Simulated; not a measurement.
# HgC2N2Se2, PBE: a self-consistent calculation at fixed positions

Program: an electronic-structure code (development build), plane waves with its own PAW datasets. The cell is a known structure type with other elements put in, then strained and with its atoms displaced. It was generated, and needn't be a real material.

## Input

Lengths are in Å, energies in eV and positions fractional. Keys for the starting density, mixing and convergence are left out.

```yaml
crystal:
  lattice:
    - [0.023495, 3.979847, -0.017669]
    - [5.619323, -1.956508, -0.000413]
    - [1.801609, 0.038763, -6.430604]
  atoms:
    - { symbol: Hg, position: [0.991629, 0.999472, 0.001325] }
    - { symbol: C, position: [0.758347, 0.521632, 0.786107] }
    - { symbol: C, position: [0.243066, 0.48145, 0.2147] }
    - { symbol: "N", position: [0.862975, 0.730634, 0.834258] }
    - { symbol: "N", position: [0.133457, 0.2714, 0.169753] }
    - { symbol: Se, position: [0.61972, 0.238141, 0.730054] }
    - { symbol: Se, position: [0.374634, 0.768158, 0.261537] }
kpoints:
  mp_grid: { grid: [5, 4, 3], shift: [0.0, 0.0, 0.5] }
magnetization:
  spin_polarized: false
scf:
  occupations: { method: fermi_dirac }
  lower_state_search: "off"
hamiltonian:
  pseudopotentials: { kind: paw }
  xc: pbe
basis:
  ecutwfc: 420
```

## Result

- Free energy: -26016.5022 eV per cell, -3716.6432 eV per atom (its zero depends on the PAW datasets)
- Energy extrapolated to zero smearing: -26016.5021 eV per cell
- Valence electrons: 70
- k-points at the start of the run: 31
- Spin: not polarised

Electrons near each atom are the smooth valence density's integral over a sphere (radii in Å: Hg 1.40, C 1.06, N 1.02, Se 1.40). The spheres may overlap, only waves up to 11 Å⁻¹ are summed, and the values aren't ionic charges.

| Atom | Electrons |
|---|---|
| Hg 1 | 18.71 |
| C 2 | 4.34 |
| C 3 | 4.37 |
| N 4 | 5.07 |
| N 5 | 5.06 |
| Se 6 | 15.38 |
| Se 7 | 15.42 |

Long-wave Fourier components of the smooth valence density, as its integral over the cell times exp(-iG·r), in electrons:

| h k l | d, Å | Re | Im |
|---|---|---|---|
| 0 0 1 | 6.427 | 21.0 | -0.28 |
| 0 1 0 | 5.420 | 11.9 | 0.07 |
| 0 1 1 | 4.841 | 32.7 | 0.27 |
| 1 0 0 | 3.747 | 2.34 | 0.51 |
| 1 -1 0 | 3.725 | 1.44 | 0.12 |
| 0 1 -1 | 3.680 | -4.30 | 1.33 |
| 1 0 1 | 3.391 | -8.05 | 0.00 |
| 1 -1 -1 | 3.349 | -6.80 | 0.52 |
| 0 0 2 | 3.214 | -16.8 | -1.27 |
| 0 1 2 | 3.167 | 5.05 | -0.26 |
| 1 -1 1 | 3.110 | 39.9 | 1.59 |
| 1 0 -1 | 3.102 | 40.8 | 0.78 |
| 0 2 1 | 2.782 | 17.9 | -0.10 |
| 0 2 0 | 2.710 | -10.9 | 0.88 |

This state isn't known to be the ground state.
